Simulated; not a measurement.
# F4Ge2S10, a composed functional: a self-consistent calculation at fixed positions

Program: an electronic-structure code (development build), plane waves with its own PAW datasets. The cell is a known structure type with other elements put in, at an estimated volume. It was generated, and needn't be a real material.

## Input

Lengths are in Å, energies in eV and positions fractional. Keys for the starting density, mixing and convergence are left out.

```yaml
crystal:
  lattice:
    - [7.192265, 0.0, 0.0]
    - [0.0, 10.481303, 0.0]
    - [0.0, 0.0, 3.54683]
  atoms:
    - { symbol: F, position: [0.46598, 0.17285, 0.5] }
    - { symbol: F, position: [0.53402, 0.82715, 0.5] }
    - { symbol: F, position: [0.96598, 0.32715, 0.5] }
    - { symbol: F, position: [0.03402, 0.67285, 0.5] }
    - { symbol: Ge, position: [0.0, 0.0, 0.0] }
    - { symbol: Ge, position: [0.5, 0.5, 0.0] }
    - { symbol: S, position: [0.82826, 0.09314, 0.5] }
    - { symbol: S, position: [0.17174, 0.90686, 0.5] }
    - { symbol: S, position: [0.32826, 0.40686, 0.5] }
    - { symbol: S, position: [0.67174, 0.59314, 0.5] }
    - { symbol: S, position: [0.17306, 0.1951, 0.0] }
    - { symbol: S, position: [0.82694, 0.8049, 0.0] }
    - { symbol: S, position: [0.67306, 0.3049, 0.0] }
    - { symbol: S, position: [0.32694, 0.6951, 0.0] }
    - { symbol: S, position: [0.5, 0.0, 0.0] }
    - { symbol: S, position: [0.0, 0.5, 0.0] }
kpoints:
  mp_grid: { grid: [3, 2, 5], shift: [0.0, 0.5, 0.5] }
magnetization:
  spin_polarized: false
scf:
  occupations: { method: fermi_dirac }
  lower_state_search: "off"
hamiltonian:
  pseudopotentials: { kind: paw }
  xc: { exchange: { slater: 0.15, rpbe: 0.85 }, correlation: pbesol }
basis:
  ecutwfc: 420
```

## Result

- Free energy: -20791.9401 eV per cell, -1299.4963 eV per atom (its zero depends on the PAW datasets)
- Energy extrapolated to zero smearing: -20791.6127 eV per cell
- Valence electrons: 116
- k-points at the start of the run: 6
- Spin: not polarised

Electrons near each atom are the smooth valence density's integral over a sphere (radii in Å: F 0.96, Ge 1.40, S 1.32). The spheres may overlap, only waves up to 11 Å⁻¹ are summed, and the values aren't ionic charges.

| Atom | Electrons |
|---|---|
| F 1 | 6.52 |
| F 2 | 6.52 |
| F 3 | 6.52 |
| F 4 | 6.52 |
| Ge 5 | 13.22 |
| Ge 6 | 13.22 |
| S 7 | 5.12 |
| S 8 | 5.12 |
| S 9 | 5.12 |
| S 10 | 5.12 |
| S 11 | 4.89 |
| S 12 | 4.89 |
| S 13 | 4.89 |
| S 14 | 4.89 |
| S 15 | 4.63 |
| S 16 | 4.63 |

Long-wave Fourier components of the smooth valence density, as its integral over the cell times exp(-iG·r), in electrons:

| h k l | d, Å | Re | Im |
|---|---|---|---|
| 1 1 0 | 5.930 | 13.8 | 0.00 |
| 1 -1 0 | 5.930 | 13.8 | 0.00 |
| 0 2 0 | 5.241 | 11.3 | 0.00 |
| 1 2 0 | 4.236 | -0.58 | 0.00 |
| 1 -2 0 | 4.236 | 0.58 | 0.00 |
| 2 0 0 | 3.596 | 34.0 | 0.00 |
| 0 0 1 | 3.547 | 3.36 | 0.00 |
| 2 1 0 | 3.401 | 4.64 | 0.00 |
| 2 -1 0 | 3.401 | -4.64 | 0.00 |
| 1 3 0 | 3.143 | 30.8 | 0.00 |
| 1 -3 0 | 3.143 | 30.8 | 0.00 |
| 1 1 1 | 3.044 | 21.8 | 0.00 |
| 1 1 -1 | 3.044 | 21.8 | 0.00 |
| 1 -1 1 | 3.044 | 21.8 | 0.00 |

This state isn't known to be the ground state.
